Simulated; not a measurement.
# YbAu2Si2, a composed functional: a self-consistent calculation at fixed positions

Program: an electronic-structure code (development build), plane waves with its own PAW datasets. The cell is a known structure type with other elements put in, at an estimated volume. It was generated, and needn't be a real material.

## Input

Lengths are in Å, energies in eV and positions fractional. Keys for the starting density, mixing and convergence are left out.

```yaml
crystal:
  lattice:
    - [0.0, 4.188466, 0.0]
    - [4.188466, 0.0, 0.0]
    - [2.094233, 2.094233, -5.022514]
  atoms:
    - { symbol: Yb, position: [0.0, 0.0, 0.0], spin: 1.0 }
    - { symbol: Au, position: [0.75, 0.25, 0.5] }
    - { symbol: Au, position: [0.25, 0.75, 0.5] }
    - { symbol: Si, position: [0.3312, 0.3312, 0.3376] }
    - { symbol: Si, position: [0.6688, 0.6688, 0.6624] }
kpoints:
  mp_grid: { grid: [3, 3, 2], shift: [0, 0, 0] }
magnetization:
  spin_polarized: true
scf:
  occupations: { method: fermi_dirac }
hamiltonian:
  pseudopotentials: { kind: paw }
  xc:
    exchange: hjs_pbesol
    correlation: pbesol
    exx: { coeff: 0.205, omega: 0.177 }
basis:
  ecutwfc: 420
```

## Result

The hybrid ran on the mesh above. Its free energy and density were then corrected to a 5×5×4 mesh, by adding the change that a PBEsol run showed between the two meshes.

- Free energy: -41029.0476 eV per cell, -8205.8095 eV per atom (its zero depends on the PAW datasets)
- Valence electrons: 70
- k-points at the start of the run: 8
- Spin: collinear, with every site's spin moment under 0.01 μB

Electrons near each atom are the smooth valence density's integral over a sphere (radii in Å: Yb 1.40, Au 1.40, Si 1.40). The spheres may overlap, only waves up to 11 Å⁻¹ are summed, and the values aren't ionic charges.

| Atom | Electrons |
|---|---|
| Yb 1 | 22.09 |
| Au 2 | 18.66 |
| Au 3 | 18.66 |
| Si 4 | 4.40 |
| Si 5 | 4.40 |

Long-wave Fourier components of the smooth valence density, as its integral over the cell times exp(-iG·r), in electrons:

| h k l | d, Å | Re | Im |
|---|---|---|---|
| 0 0 1 | 5.022 | -13.6 | 0.00 |
| 0 1 0 | 3.866 | 16.9 | 0.00 |
| 0 1 1 | 3.866 | 16.9 | 0.00 |
| 1 0 0 | 3.866 | 16.9 | 0.00 |
| 1 0 1 | 3.866 | 16.9 | 0.00 |
| 1 1 1 | 2.962 | -4.69 | 0.00 |
| 1 -1 0 | 2.962 | -4.70 | 0.00 |
| 0 1 2 | 2.615 | 16.4 | 0.00 |
| 0 1 -1 | 2.615 | 16.4 | 0.00 |
| 1 0 2 | 2.615 | 16.4 | 0.00 |
| 1 0 -1 | 2.615 | 16.4 | 0.00 |
| 1 1 0 | 2.551 | 34.0 | 0.00 |
| 1 1 2 | 2.551 | 34.0 | 0.00 |
| 1 -1 1 | 2.551 | 34.1 | 0.00 |

This state isn't known to be the ground state.
